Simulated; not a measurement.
# Hg2In2O8, PBE: a self-consistent calculation at fixed positions

Program: an electronic-structure code (development build), plane waves with its own PAW datasets. The cell is a known structure type with other elements put in, then strained and with its atoms displaced. It was generated, and needn't be a real material.

## Input

Lengths are in Å, energies in eV and positions fractional. Keys for the starting density, mixing and convergence are left out.

```yaml
crystal:
  lattice:
    - [2.799968, 4.506019, -0.197849]
    - [3.085277, -4.691734, -0.139361]
    - [0.411328, 0.046439, -7.875059]
  atoms:
    - { symbol: Hg, position: [0.997654, 0.011034, 0.013181] }
    - { symbol: Hg, position: [0.010988, 0.022461, 0.542883] }
    - { symbol: In, position: [0.318436, 0.608475, 0.767006] }
    - { symbol: In, position: [0.655243, 0.384199, 0.242287] }
    - { symbol: O, position: [0.202867, 0.748004, 0.990672] }
    - { symbol: O, position: [0.753302, 0.263415, 0.471286] }
    - { symbol: O, position: [0.752552, 0.222905, 0.026126] }
    - { symbol: O, position: [0.188203, 0.729762, 0.538452] }
    - { symbol: O, position: [0.24006, 0.285199, 0.772475] }
    - { symbol: O, position: [0.712263, 0.690362, 0.208665] }
    - { symbol: O, position: [0.290226, 0.261337, 0.255598] }
    - { symbol: O, position: [0.72331, 0.762724, 0.750863] }
kpoints:
  mp_grid: { grid: [4, 4, 3], shift: [0.0, 0.5, 0.0] }
magnetization:
  spin_polarized: false
scf:
  occupations: { method: fermi_dirac }
  lower_state_search: "off"
hamiltonian:
  pseudopotentials: { kind: paw }
  xc: pbe
basis:
  ecutwfc: 420
```

## Result

- Free energy: -43335.9797 eV per cell, -3611.3316 eV per atom (its zero depends on the PAW datasets)
- Energy extrapolated to zero smearing: -43335.7560 eV per cell
- Valence electrons: 114
- k-points at the start of the run: 24
- Spin: not polarised

Electrons near each atom are the smooth valence density's integral over a sphere (radii in Å: Hg 1.40, In 1.40, O 0.95). The spheres may overlap, only waves up to 11 Å⁻¹ are summed, and the values aren't ionic charges.

| Atom | Electrons |
|---|---|
| Hg 1 | 18.44 |
| Hg 2 | 18.35 |
| In 3 | 12.52 |
| In 4 | 13.19 |
| O 5 | 5.41 |
| O 6 | 5.37 |
| O 7 | 5.44 |
| O 8 | 5.37 |
| O 9 | 5.74 |
| O 10 | 5.78 |
| O 11 | 5.59 |
| O 12 | 5.53 |

Long-wave Fourier components of the smooth valence density, as its integral over the cell times exp(-iG·r), in electrons:

| h k l | d, Å | Re | Im |
|---|---|---|---|
| 0 0 1 | 7.838 | 4.70 | 3.18 |
| 0 1 0 | 5.083 | 13.8 | -4.00 |
| 1 0 0 | 4.798 | 23.1 | -1.10 |
| 1 -1 0 | 4.592 | 27.9 | 1.15 |
| 0 1 1 | 4.442 | -15.1 | 6.24 |
| 1 0 1 | 4.286 | 18.8 | 7.88 |
| 0 1 -1 | 4.107 | 15.9 | -1.44 |
| 1 -1 1 | 3.992 | -19.6 | 3.74 |
| 1 -1 -1 | 3.932 | 23.3 | 0.03 |
| 1 0 -1 | 3.923 | -19.6 | -5.24 |
| 0 0 2 | 3.919 | 8.76 | -11.2 |
| 0 1 2 | 3.241 | 41.1 | -10.6 |
| 1 0 2 | 3.194 | 41.1 | -8.17 |
| 1 -1 2 | 3.007 | -9.49 | -8.64 |

This state isn't known to be the ground state.
